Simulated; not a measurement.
# Ru2Sb2Nd, PBE: a self-consistent calculation at fixed positions

Program: an electronic-structure code (development build), plane waves with its own PAW datasets. The cell is a known structure type with other elements put in, then strained and with its atoms displaced. It was generated, and needn't be a real material.

## Input

Lengths are in Å, energies in eV and positions fractional. Keys for the starting density, mixing and convergence are left out.

```yaml
crystal:
  lattice:
    - [-0.131208, 4.61046, -0.041648]
    - [4.563612, -0.131208, -0.067712]
    - [2.294935, 2.288052, -5.589407]
  atoms:
    - { symbol: Ru, position: [0.727173, 0.247878, 0.506197] }
    - { symbol: Ru, position: [0.262707, 0.761688, 0.489867] }
    - { symbol: Sb, position: [0.409257, 0.371945, 0.243863] }
    - { symbol: Sb, position: [0.619163, 0.637399, 0.752002] }
    - { symbol: Nd, position: [0.978664, 0.986462, 0.000299] }
kpoints:
  mp_grid: { grid: [4, 4, 3], shift: [0.0, 0.5, 0.0] }
magnetization:
  spin_polarized: false
scf:
  occupations: { method: fermi_dirac }
  lower_state_search: "off"
hamiltonian:
  pseudopotentials: { kind: paw }
  xc: pbe
basis:
  ecutwfc: 420
```

## Result

- Free energy: -32057.0859 eV per cell, -6411.4172 eV per atom (its zero depends on the PAW datasets)
- Energy extrapolated to zero smearing: -32056.7375 eV per cell
- Valence electrons: 76
- k-points at the start of the run: 24
- Spin: not polarised

Electrons near each atom are the smooth valence density's integral over a sphere (radii in Å: Ru 1.40, Sb 1.40, Nd 1.40). The spheres may overlap, only waves up to 11 Å⁻¹ are summed, and the values aren't ionic charges.

| Atom | Electrons |
|---|---|
| Ru 1 | 15.07 |
| Ru 2 | 15.04 |
| Sb 3 | 13.35 |
| Sb 4 | 13.31 |
| Nd 5 | 11.43 |

Long-wave Fourier components of the smooth valence density, as its integral over the cell times exp(-iG·r), in electrons:

| h k l | d, Å | Re | Im |
|---|---|---|---|
| 0 0 1 | 5.532 | -16.0 | -0.36 |
| 1 0 1 | 4.280 | -3.50 | 2.39 |
| 0 1 1 | 4.258 | -7.59 | 1.06 |
| 1 0 0 | 4.222 | -11.3 | 2.72 |
| 0 1 0 | 4.170 | -4.77 | 1.19 |
| 1 -1 0 | 3.336 | 5.16 | -2.10 |
| 1 1 1 | 3.149 | 4.91 | -0.73 |
| 0 1 2 | 2.909 | 16.1 | 0.48 |
| 1 0 2 | 2.906 | 19.1 | -0.01 |
| 1 -1 -1 | 2.867 | 27.9 | 0.99 |
| 1 0 -1 | 2.852 | 19.0 | -0.12 |
| 1 -1 1 | 2.847 | 21.9 | 1.79 |
| 0 1 -1 | 2.826 | 16.4 | 0.10 |
| 1 1 2 | 2.777 | 23.2 | 1.79 |

This state isn't known to be the ground state.
